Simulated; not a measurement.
# Sm2Pt6, PBE +U: a self-consistent calculation at fixed positions

Program: an electronic-structure code (development build), plane waves with its own PAW datasets. The cell matches entry 2310230 of the Crystallography Open Database, at 1.050 times its volume per atom.

## Input

Lengths are in Å, energies in eV and positions fractional. Keys for the starting density, mixing and convergence are left out.

```yaml
crystal:
  lattice:
    - [4.12979712, 0.0, 4.12979712]
    - [0.0, 4.12979712, 0.0]
    - [4.12979712, 0.0, -4.12979712]
  atoms:
    - { symbol: Sm, position: [0.0, 0.0, 0.0], spin: 5.0 }
    - { symbol: Sm, position: [0.5, 0.0, 0.5], spin: -5.0 }
    - { symbol: Pt, position: [0.25, 0.5, 0.75], spin: 0.0 }
    - { symbol: Pt, position: [0.75, 0.5, 0.25], spin: 0.0 }
    - { symbol: Pt, position: [0.0, 0.0, 0.5], spin: 0.0 }
    - { symbol: Pt, position: [0.5, 0.0, 0.0], spin: 0.0 }
    - { symbol: Pt, position: [0.25, 0.5, 0.25], spin: 0.0 }
    - { symbol: Pt, position: [0.75, 0.5, 0.75], spin: 0.0 }
kpoints:
  mp_grid: { grid: [3, 4, 3], shift: [0.5, 0.0, 0.5] }
magnetization:
  spin_polarized: true
scf:
  occupations: { method: fermi_dirac }
hamiltonian:
  pseudopotentials: { kind: paw }
  xc: pbe
  hubbard:
    projectors: all-electron-ortho-atomic
    sites: [{ species: Sm, l: f, u: 5.67, j: 0.42 }]
basis:
  ecutwfc: 420
```

## Result

- Free energy: -91631.4773 eV per cell, -11453.9347 eV per atom (its zero depends on the PAW datasets)
- Energy extrapolated to zero smearing: -91631.3717 eV per cell
- Valence electrons: 140
- k-points at the start of the run: 19 (the crystal's symmetry wasn't imposed)
- Spin: collinear
- Total spin moment of the cell: about 0.0 μB

Electrons near each atom are the smooth valence density's integral over a sphere (radii in Å: Sm 1.40, Pt 1.40). The spheres may overlap, only waves up to 11 Å⁻¹ are summed, and the values aren't ionic charges. The spin moments are the program's own, from other spheres that don't overlap.

| Atom | Electrons | Spin moment, μB |
|---|---|---|
| Sm 1 | 13.88 | 5.02 |
| Sm 2 | 13.88 | -5.02 |
| Pt 3 | 16.99 | 0.00 |
| Pt 4 | 16.99 | 0.00 |
| Pt 5 | 16.99 | 0.00 |
| Pt 6 | 16.99 | 0.00 |
| Pt 7 | 16.99 | 0.00 |
| Pt 8 | 16.99 | 0.00 |

Long-wave Fourier components of the smooth valence density, as its integral over the cell times exp(-iG·r), in electrons:

| h k l | d, Å | Re | Im |
|---|---|---|---|
| 0 1 0 | 4.130 | -5.04 | 0.00 |
| 1 0 1 | 4.130 | -4.99 | 0.00 |
| 1 0 -1 | 4.130 | -4.99 | 0.00 |
| 0 0 2 | 2.920 | -4.47 | 0.00 |
| 1 1 1 | 2.920 | -4.45 | 0.00 |
| 1 1 -1 | 2.920 | -4.45 | 0.00 |
| 1 -1 1 | 2.920 | -4.45 | 0.00 |
| 1 -1 -1 | 2.920 | -4.45 | 0.00 |
| 2 0 0 | 2.920 | -4.44 | 0.00 |
| 0 1 2 | 2.384 | 63.2 | 0.00 |
| 0 1 -2 | 2.384 | 63.2 | 0.00 |
| 2 1 0 | 2.384 | 63.2 | 0.00 |
| 2 -1 0 | 2.384 | 63.2 | 0.00 |
| 0 2 0 | 2.065 | 51.0 | 0.00 |

This state isn't known to be the ground state. An open f shell has many self-consistent states, and a run often ends in a higher one.
